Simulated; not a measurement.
# Cu2Sc2O4, r2SCAN +U: a self-consistent calculation at fixed positions

Program: an electronic-structure code (development build), plane waves with its own PAW datasets. The cell matches entry 4000162 of the Crystallography Open Database, at 0.991 times its volume per atom.

## Input

Lengths are in Å, energies in eV and positions fractional. Keys for the starting density, mixing and convergence are left out.

```yaml
crystal:
  lattice:
    - [3.20873692, 0.0, 0.0]
    - [-1.60436846, 2.77884474, 0.0]
    - [0.0, 0.0, 11.37146374]
  atoms:
    - { symbol: Cu, position: [0.3333, 0.6667, 0.25] }
    - { symbol: Cu, position: [0.6666, 0.3333, 0.75] }
    - { symbol: Sc, position: [0.0, 0.0, 0.0] }
    - { symbol: Sc, position: [0.0, 0.0, 0.5] }
    - { symbol: O, position: [0.3333, 0.6667, 0.08953] }
    - { symbol: O, position: [0.6666, 0.3333, 0.58953] }
    - { symbol: O, position: [0.3333, 0.6667, 0.41047] }
    - { symbol: O, position: [0.6667, 0.3334, 0.91047] }
kpoints:
  mp_grid: { grid: [6, 6, 2], shift: [0.0, 0.0, 0.5] }
magnetization:
  spin_polarized: true
scf:
  occupations: { method: methfessel_paxton, width: 0.0972 }
hamiltonian:
  pseudopotentials: { kind: paw }
  xc: r2scan
  hubbard:
    projectors: all-electron-ortho-atomic
    sites: [{ species: Cu, l: d, u_eff: 5.34 }]
basis:
  ecutwfc: 500
```

## Result

- Free energy: -19826.9583 eV per cell, -2478.3698 eV per atom (its zero depends on the PAW datasets)
- Energy extrapolated to zero smearing: -19826.9583 eV per cell
- Valence electrons: 84
- k-points at the start of the run: 36
- Spin: collinear, with every site's spin moment under 0.01 μB

Electrons near each atom are the smooth valence density's integral over a sphere (radii in Å: Cu 1.40, Sc 1.40, O 0.95). The spheres may overlap, only waves up to 11 Å⁻¹ are summed, and the values aren't ionic charges.

| Atom | Electrons |
|---|---|
| Cu 1 | 19.07 |
| Cu 2 | 19.07 |
| Sc 3 | 9.96 |
| Sc 4 | 9.96 |
| O 5 | 5.82 |
| O 6 | 5.82 |
| O 7 | 5.82 |
| O 8 | 5.82 |

Long-wave Fourier components of the smooth valence density, as its integral over the cell times exp(-iG·r), in electrons:

| h k l | d, Å | Re | Im |
|---|---|---|---|
| 0 0 2 | 5.686 | -7.18 | 0.00 |
| 0 0 4 | 2.843 | 29.7 | 0.00 |
| 1 0 0 | 2.779 | -11.0 | -0.01 |
| 1 -1 0 | 2.779 | -11.0 | -0.01 |
| 0 1 0 | 2.779 | -11.0 | 0.00 |
| 1 0 1 | 2.699 | -31.8 | -0.01 |
| 1 0 -1 | 2.699 | 31.8 | 0.01 |
| 1 -1 1 | 2.699 | 31.8 | 0.01 |
| 1 -1 -1 | 2.699 | -31.8 | -0.01 |
| 0 1 1 | 2.699 | 31.8 | 0.00 |
| 0 1 -1 | 2.699 | -31.8 | 0.00 |
| 1 0 2 | 2.497 | 20.5 | 0.01 |
| 1 0 -2 | 2.497 | 20.5 | 0.00 |
| 1 -1 2 | 2.497 | 20.5 | 0.00 |

This state isn't known to be the ground state.
